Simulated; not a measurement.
# W2Ru6, PBE: a self-consistent calculation at fixed positions

Program: an electronic-structure code (development build), plane waves with its own PAW datasets. The cell is a known structure type with other elements put in, at an estimated volume. It was generated, and needn't be a real material.

## Input

Lengths are in Å, energies in eV and positions fractional. Keys for the starting density, mixing and convergence are left out.

```yaml
crystal:
  lattice:
    - [2.738858, 4.743836, 0.0]
    - [-2.738858, 4.743836, 0.0]
    - [0.0, 0.0, 4.367314]
  atoms:
    - { symbol: W, position: [0.3333, 0.3334, 0.25] }
    - { symbol: W, position: [0.6666, 0.6667, 0.75] }
    - { symbol: Ru, position: [0.833, 0.833, 0.25] }
    - { symbol: Ru, position: [0.167, 0.666, 0.75] }
    - { symbol: Ru, position: [0.334, 0.833, 0.25] }
    - { symbol: Ru, position: [0.167, 0.167, 0.75] }
    - { symbol: Ru, position: [0.833, 0.334, 0.25] }
    - { symbol: Ru, position: [0.666, 0.167, 0.75] }
kpoints:
  mp_grid: { grid: [4, 4, 4], shift: [0.0, 0.0, 0.0] }
magnetization:
  spin_polarized: false
scf:
  occupations: { method: fermi_dirac, width: 0.0361 }
  lower_state_search: "off"
hamiltonian:
  pseudopotentials: { kind: paw }
  xc: pbe
basis:
  ecutwfc: 420
```

## Result

- Free energy: -56042.2106 eV per cell, -7005.2763 eV per atom (its zero depends on the PAW datasets)
- Energy extrapolated to zero smearing: -56042.1874 eV per cell
- Valence electrons: 124
- k-points at the start of the run: 21
- Spin: not polarised

Electrons near each atom are the smooth valence density's integral over a sphere (radii in Å: W 1.40, Ru 1.40). The spheres may overlap, only waves up to 11 Å⁻¹ are summed, and the values aren't ionic charges.

| Atom | Electrons |
|---|---|
| W 1 | 12.63 |
| W 2 | 12.63 |
| Ru 3 | 15.44 |
| Ru 4 | 15.44 |
| Ru 5 | 15.44 |
| Ru 6 | 15.44 |
| Ru 7 | 15.44 |
| Ru 8 | 15.44 |

Long-wave Fourier components of the smooth valence density, as its integral over the cell times exp(-iG·r), in electrons:

| h k l | d, Å | Re | Im |
|---|---|---|---|
| 0 1 0 | 4.744 | 2.11 | 0.00 |
| 1 0 0 | 4.744 | 2.11 | 0.00 |
| 1 1 0 | 4.744 | 2.11 | 0.00 |
| 0 1 1 | 3.213 | 4.19 | 0.00 |
| 0 1 -1 | 3.213 | -4.19 | 0.00 |
| 1 0 1 | 3.213 | 4.19 | 0.00 |
| 1 0 -1 | 3.213 | -4.19 | 0.00 |
| 1 1 1 | 3.213 | -4.19 | 0.00 |
| 1 1 -1 | 3.213 | 4.19 | 0.00 |
| 1 -1 0 | 2.739 | -4.51 | 0.01 |
| 1 2 0 | 2.739 | -4.51 | 0.00 |
| 2 1 0 | 2.739 | -4.51 | 0.00 |
| 0 2 0 | 2.372 | -27.5 | 0.00 |
| 2 0 0 | 2.372 | -27.5 | 0.00 |

This state isn't known to be the ground state.
